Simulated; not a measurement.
# Na5Cu, a composed functional: a self-consistent calculation at fixed positions

Program: an electronic-structure code (development build), plane waves with its own PAW datasets. The cell is disordered. It was generated, and needn't be a real material.

## Input

Lengths are in Å, energies in eV and positions fractional. Keys for the starting density, mixing and convergence are left out.

```yaml
crystal:
  lattice:
    - [4.787075, -1.440862, -0.74638]
    - [0.231451, 5.056762, -0.835172]
    - [-1.244819, -0.102896, 5.823871]
  atoms:
    - { symbol: Na, position: [0.306552, 0.770977, 0.81809] }
    - { symbol: Na, position: [0.155818, 0.187699, 0.617488] }
    - { symbol: Na, position: [0.700136, 0.311538, 0.267561] }
    - { symbol: Na, position: [0.91989, 0.868431, 0.097653] }
    - { symbol: Na, position: [0.175307, 0.431902, 0.115833] }
    - { symbol: Cu, position: [0.694444, 0.758976, 0.592106] }
kpoints:
  mp_grid: { grid: [4, 4, 4], shift: [0.0, 0.0, 0.5] }
magnetization:
  spin_polarized: false
scf:
  occupations: { method: fermi_dirac }
  lower_state_search: "off"
hamiltonian:
  pseudopotentials: { kind: paw }
  xc: { exchange: r2scan, correlation: pbesol }
basis:
  ecutwfc: 500
```

## Result

- Free energy: -14084.4678 eV per cell, -2347.4113 eV per atom (its zero depends on the PAW datasets)
- Energy extrapolated to zero smearing: -14084.4394 eV per cell
- Valence electrons: 64
- k-points at the start of the run: 32
- Spin: not polarised

Electrons near each atom are the smooth valence density's integral over a sphere (radii in Å: Na 1.40, Cu 1.40). The spheres may overlap, only waves up to 11 Å⁻¹ are summed, and the values aren't ionic charges.

| Atom | Electrons |
|---|---|
| Na 1 | 8.40 |
| Na 2 | 8.34 |
| Na 3 | 8.38 |
| Na 4 | 8.40 |
| Na 5 | 8.36 |
| Cu 6 | 18.25 |

Long-wave Fourier components of the smooth valence density, as its integral over the cell times exp(-iG·r), in electrons:

| h k l | d, Å | Re | Im |
|---|---|---|---|
| 0 0 1 | 5.382 | -5.69 | 4.41 |
| 0 1 0 | 4.810 | 0.23 | 12.9 |
| 1 0 0 | 4.540 | 3.54 | 6.57 |
| 1 0 -1 | 4.434 | 2.03 | -7.88 |
| 0 1 -1 | 4.223 | 13.8 | -10.5 |
| 1 -1 0 | 3.943 | 16.0 | 9.66 |
| 1 -1 -1 | 3.364 | -7.16 | -9.43 |
| 0 1 1 | 3.172 | -18.0 | 4.49 |
| 1 1 -1 | 3.165 | -1.15 | 23.9 |
| 1 -1 1 | 3.024 | -19.6 | 5.98 |
| 1 0 1 | 2.946 | 13.5 | -17.9 |
| 1 1 0 | 2.897 | -8.60 | -2.66 |
| 1 0 -2 | 2.860 | -3.24 | 12.7 |
| 0 1 -2 | 2.692 | -2.05 | 9.13 |

This state isn't known to be the ground state.
